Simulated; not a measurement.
# Sm2Cl4, PBE: a self-consistent calculation at fixed positions

Program: an electronic-structure code (development build), plane waves with its own PAW datasets. The cell is a known structure type with other elements put in, at an estimated volume. It was generated, and needn't be a real material.

## Input

Lengths are in Å, energies in eV and positions fractional. Keys for the starting density, mixing and convergence are left out.

```yaml
crystal:
  lattice:
    - [0.0, 6.95529463, 6.95529463]
    - [3.47764732, 0.0, 3.47764732]
    - [3.47764732, 3.47764732, 0.0]
  atoms:
    - { symbol: Sm, position: [0.0, 0.0, 0.0] }
    - { symbol: Sm, position: [0.5, 0.0, 0.0] }
    - { symbol: Cl, position: [0.125, 0.25, 0.25] }
    - { symbol: Cl, position: [0.625, 0.25, 0.25] }
    - { symbol: Cl, position: [0.375, 0.75, 0.75] }
    - { symbol: Cl, position: [0.875, 0.75, 0.75] }
kpoints:
  mp_grid: { grid: [3, 5, 5], shift: [0.0, 0.0, 0.0] }
magnetization:
  spin_polarized: true
scf:
  occupations: { method: fermi_dirac }
hamiltonian:
  pseudopotentials: { kind: paw }
  xc: pbe
basis:
  ecutwfc: 420
```

## Result

- Free energy: -20821.2846 eV per cell, -3470.2141 eV per atom (its zero depends on the PAW datasets)
- Energy extrapolated to zero smearing: -20821.0680 eV per cell
- Valence electrons: 60
- k-points at the start of the run: 24
- Spin: collinear
- Total spin moment of the cell: about 12.0 μB

Electrons near each atom are the smooth valence density's integral over a sphere (radii in Å: Sm 1.40, Cl 1.28). The spheres may overlap, only waves up to 11 Å⁻¹ are summed, and the values aren't ionic charges. The spin moments are the program's own, from other spheres that don't overlap.

| Atom | Electrons | Spin moment, μB |
|---|---|---|
| Sm 1 | 13.73 | 5.86 |
| Sm 2 | 13.73 | 5.86 |
| Cl 3 | 6.26 | -0.01 |
| Cl 4 | 6.26 | -0.01 |
| Cl 5 | 6.26 | -0.01 |
| Cl 6 | 6.26 | -0.01 |

Long-wave Fourier components of the smooth valence density, as the integral over the cell of the density times exp(-iG·r), in electrons:

| h k l | d, Å | Re | Im |
|---|---|---|---|
| 0 0 1 | 4.016 | 22.0 | 0.00 |
| 0 1 0 | 4.016 | 22.0 | 0.00 |
| 2 1 1 | 4.016 | 22.0 | 0.00 |
| 2 0 0 | 4.016 | 22.0 | 0.00 |
| 2 1 0 | 3.478 | 2.94 | 0.00 |
| 0 1 1 | 3.478 | 2.94 | 0.00 |
| 2 0 1 | 3.478 | 2.94 | 0.00 |
| 0 1 -1 | 2.459 | 24.4 | 0.00 |
| 2 2 1 | 2.459 | 24.4 | 0.00 |
| 2 1 2 | 2.459 | 24.4 | 0.00 |
| 2 0 -1 | 2.459 | 24.4 | 0.00 |
| 2 -1 0 | 2.459 | 24.4 | 0.00 |
| 4 1 1 | 2.459 | 24.4 | 0.00 |
| 2 2 0 | 2.097 | 11.5 | 0.00 |

This state isn't known to be the ground state. An open f shell has many self-consistent states, and a run often ends in a higher one.
